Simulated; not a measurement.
# AgCuS2, r2SCAN0: a self-consistent calculation at fixed positions

Program: an electronic-structure code (development build), plane waves with its own PAW datasets. The cell is a known structure type with other elements put in, at an estimated volume. It was generated, and needn't be a real material.

## Input

Lengths are in Å, energies in eV and positions fractional. Keys for the starting density, mixing and convergence are left out.

```yaml
crystal:
  lattice:
    - [1.753743, 3.037565, 0.0]
    - [-1.753743, 3.037565, 0.0]
    - [0.0, -2.025043, 6.846688]
  atoms:
    - { symbol: Ag, position: [0.156, 0.156, 0.468] }
    - { symbol: Cu, position: [0.0, 0.0, 0.0], spin: 1.0 }
    - { symbol: S, position: [0.2713, 0.2713, 0.8139] }
    - { symbol: S, position: [0.7341, 0.7341, 0.2023] }
kpoints:
  mp_grid: { grid: [6, 6, 3], shift: [0, 0, 0] }
magnetization:
  spin_polarized: true
scf:
  occupations: { method: fermi_dirac, width: 0.1217 }
hamiltonian:
  pseudopotentials: { kind: paw }
  xc: r2scan0
basis:
  ecutwfc: 500
```

## Result

- Free energy: -16043.2956 eV per cell, -4010.8239 eV per atom (its zero depends on the PAW datasets)
- Energy extrapolated to zero smearing: -16043.2917 eV per cell
- Valence electrons: 50
- k-points at the start of the run: 34
- Spin: collinear
- Total spin moment of the cell: about 2.0 μB

Electrons near each atom are the smooth valence density's integral over a sphere (radii in Å: Ag 1.40, Cu 1.40, S 1.32). The spheres may overlap, only waves up to 11 Å⁻¹ are summed, and the values aren't ionic charges. The spin moments are the program's own, from other spheres that don't overlap.

| Atom | Electrons | Spin moment, μB |
|---|---|---|
| Ag 1 | 18.06 | 0.09 |
| Cu 2 | 18.60 | 0.64 |
| S 3 | 5.35 | 0.52 |
| S 4 | 5.33 | 0.46 |

Long-wave Fourier components of the smooth valence density, as its integral over the cell times exp(-iG·r), in electrons:

| h k l | d, Å | Re | Im |
|---|---|---|---|
| 0 0 1 | 6.847 | 4.35 | -3.64 |
| 0 0 2 | 3.423 | 23.1 | 5.86 |
| 0 1 0 | 3.005 | 21.0 | -10.5 |
| 1 0 0 | 3.005 | 21.0 | -10.5 |
| 1 1 -1 | 3.005 | 21.0 | 10.5 |
| 0 1 -1 | 2.913 | 4.78 | 11.3 |
| 1 1 0 | 2.913 | 4.78 | -11.3 |
| 1 0 -1 | 2.913 | 4.78 | 11.3 |
| 0 1 1 | 2.614 | 8.95 | 7.77 |
| 1 0 1 | 2.614 | 8.95 | 7.77 |
| 1 1 -2 | 2.614 | 8.95 | -7.77 |
| 0 1 -2 | 2.442 | 13.2 | -10.6 |
| 1 0 -2 | 2.442 | 13.2 | -10.6 |
| 1 1 1 | 2.442 | 13.2 | 10.6 |

This state isn't known to be the ground state.
